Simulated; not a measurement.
# Be15O16, PBE: a self-consistent calculation at fixed positions

Program: an electronic-structure code (development build), plane waves with its own PAW datasets. The cell is a crystal's, with a point defect. It was generated, and needn't be a real material.

## Input

Lengths are in Å, energies in eV and positions fractional. Keys for the starting density, mixing and convergence are left out.

```yaml
crystal:
  lattice:
    - [5.37168633, 0.0, 0.0]
    - [-2.68584316, 4.65201682, 0.0]
    - [0.0, 0.0, 8.67527342]
  atoms:
    - { symbol: Be, position: [0.166666667, 0.833333333, 0.5] }
    - { symbol: Be, position: [0.166666667, 0.333333333, 0.0] }
    - { symbol: Be, position: [0.166666667, 0.333333333, 0.5] }
    - { symbol: Be, position: [0.666666667, 0.833333333, 0.0] }
    - { symbol: Be, position: [0.666666667, 0.833333333, 0.5] }
    - { symbol: Be, position: [0.666666667, 0.333333333, 0.0] }
    - { symbol: Be, position: [0.666666667, 0.333333333, 0.5] }
    - { symbol: Be, position: [0.333333333, 0.666666667, 0.25] }
    - { symbol: Be, position: [0.333333333, 0.666666667, 0.75] }
    - { symbol: Be, position: [0.333333333, 0.166666667, 0.25] }
    - { symbol: Be, position: [0.333333333, 0.166666667, 0.75] }
    - { symbol: Be, position: [0.833333333, 0.666666667, 0.25] }
    - { symbol: Be, position: [0.833333333, 0.666666667, 0.75] }
    - { symbol: Be, position: [0.833333333, 0.166666667, 0.25] }
    - { symbol: Be, position: [0.833333333, 0.166666667, 0.75] }
    - { symbol: O, position: [0.166666667, 0.833333333, 0.187492436], spin: 0.5 }
    - { symbol: O, position: [0.166666667, 0.833333333, 0.6895] }
    - { symbol: O, position: [0.166666667, 0.333333333, 0.1895] }
    - { symbol: O, position: [0.166666667, 0.333333333, 0.6895] }
    - { symbol: O, position: [0.666666667, 0.833333333, 0.1895] }
    - { symbol: O, position: [0.666666667, 0.833333333, 0.6895] }
    - { symbol: O, position: [0.666666667, 0.333333333, 0.1895] }
    - { symbol: O, position: [0.666666667, 0.333333333, 0.6895] }
    - { symbol: O, position: [0.333333333, 0.666666667, 0.4395] }
    - { symbol: O, position: [0.331560249, 0.668439751, 0.94014363], spin: 0.5 }
    - { symbol: O, position: [0.333333333, 0.166666667, 0.4395] }
    - { symbol: O, position: [0.331560249, 0.163120498, 0.94014363], spin: 0.5 }
    - { symbol: O, position: [0.833333333, 0.666666667, 0.4395] }
    - { symbol: O, position: [0.836879502, 0.668439751, 0.94014363], spin: 0.5 }
    - { symbol: O, position: [0.833333333, 0.166666667, 0.4395] }
    - { symbol: O, position: [0.833333333, 0.166666667, 0.9395] }
kpoints:
  mp_grid: { grid: [4, 4, 2], shift: [0.0, 0.0, 0.5] }
magnetization:
  spin_polarized: true
scf:
  occupations: { method: fermi_dirac }
hamiltonian:
  pseudopotentials: { kind: paw }
  xc: pbe
basis:
  ecutwfc: 420
```

## Result

- Free energy: -10509.4140 eV per cell, -339.0134 eV per atom (its zero depends on the PAW datasets)
- Energy extrapolated to zero smearing: -10509.3842 eV per cell
- Valence electrons: 126
- k-points at the start of the run: 5
- Spin: collinear
- Total spin moment of the cell: about 2.0 μB

Electrons near each atom are the smooth valence density's integral over a sphere (radii in Å: Be 1.31, O 0.95). The spheres may overlap, only waves up to 11 Å⁻¹ are summed, and the values aren't ionic charges. The spin moments are the program's own, from other spheres that don't overlap.

| Atom | Electrons | Spin moment, μB |
|---|---|---|
| Be 1 | 4.57 | 0.00 |
| Be 2 | 4.49 | 0.00 |
| Be 3 | 4.56 | 0.00 |
| Be 4 | 4.49 | 0.00 |
| Be 5 | 4.56 | 0.00 |
| Be 6 | 4.49 | 0.00 |
| Be 7 | 4.56 | 0.00 |
| Be 8 | 4.53 | 0.00 |
| Be 9 | 4.53 | 0.00 |
| Be 10 | 4.53 | 0.00 |
| Be 11 | 4.53 | 0.00 |
| Be 12 | 4.53 | 0.00 |
| Be 13 | 4.53 | 0.00 |
| Be 14 | 4.56 | 0.00 |
| Be 15 | 4.56 | 0.00 |
| O 16 | 5.73 | 0.34 |
| O 17 | 5.94 | 0.02 |
| O 18 | 5.95 | 0.00 |
| O 19 | 5.95 | 0.01 |
| O 20 | 5.95 | 0.00 |
| O 21 | 5.95 | 0.01 |
| O 22 | 5.95 | 0.00 |
| O 23 | 5.95 | 0.01 |
| O 24 | 5.95 | 0.02 |
| O 25 | 5.72 | 0.36 |
| O 26 | 5.95 | 0.02 |
| O 27 | 5.72 | 0.36 |
| O 28 | 5.95 | 0.02 |
| O 29 | 5.72 | 0.36 |
| O 30 | 5.95 | 0.00 |
| O 31 | 5.95 | 0.01 |

Long-wave Fourier components of the smooth valence density, as its integral over the cell times exp(-iG·r), in electrons:

| h k l | d, Å | Re | Im |
|---|---|---|---|
| 0 0 1 | 8.675 | -1.57 | -0.07 |
| 1 0 0 | 4.652 | -0.33 | 0.93 |
| 1 -1 0 | 4.652 | 0.33 | 0.93 |
| 0 1 0 | 4.652 | -0.33 | -0.93 |
| 0 0 2 | 4.338 | -0.94 | -0.30 |
| 0 1 1 | 4.100 | -0.33 | -0.58 |
| 0 1 -1 | 4.100 | -0.16 | -0.86 |
| 1 0 1 | 4.100 | -0.16 | 0.86 |
| 1 0 -1 | 4.100 | -0.33 | 0.58 |
| 1 -1 1 | 4.100 | 0.33 | 0.58 |
| 1 -1 -1 | 4.100 | 0.16 | 0.86 |
| 0 1 2 | 3.172 | -0.05 | -0.24 |
| 0 1 -2 | 3.172 | -0.15 | -0.53 |
| 1 0 2 | 3.172 | -0.15 | 0.53 |

This state isn't known to be the ground state.
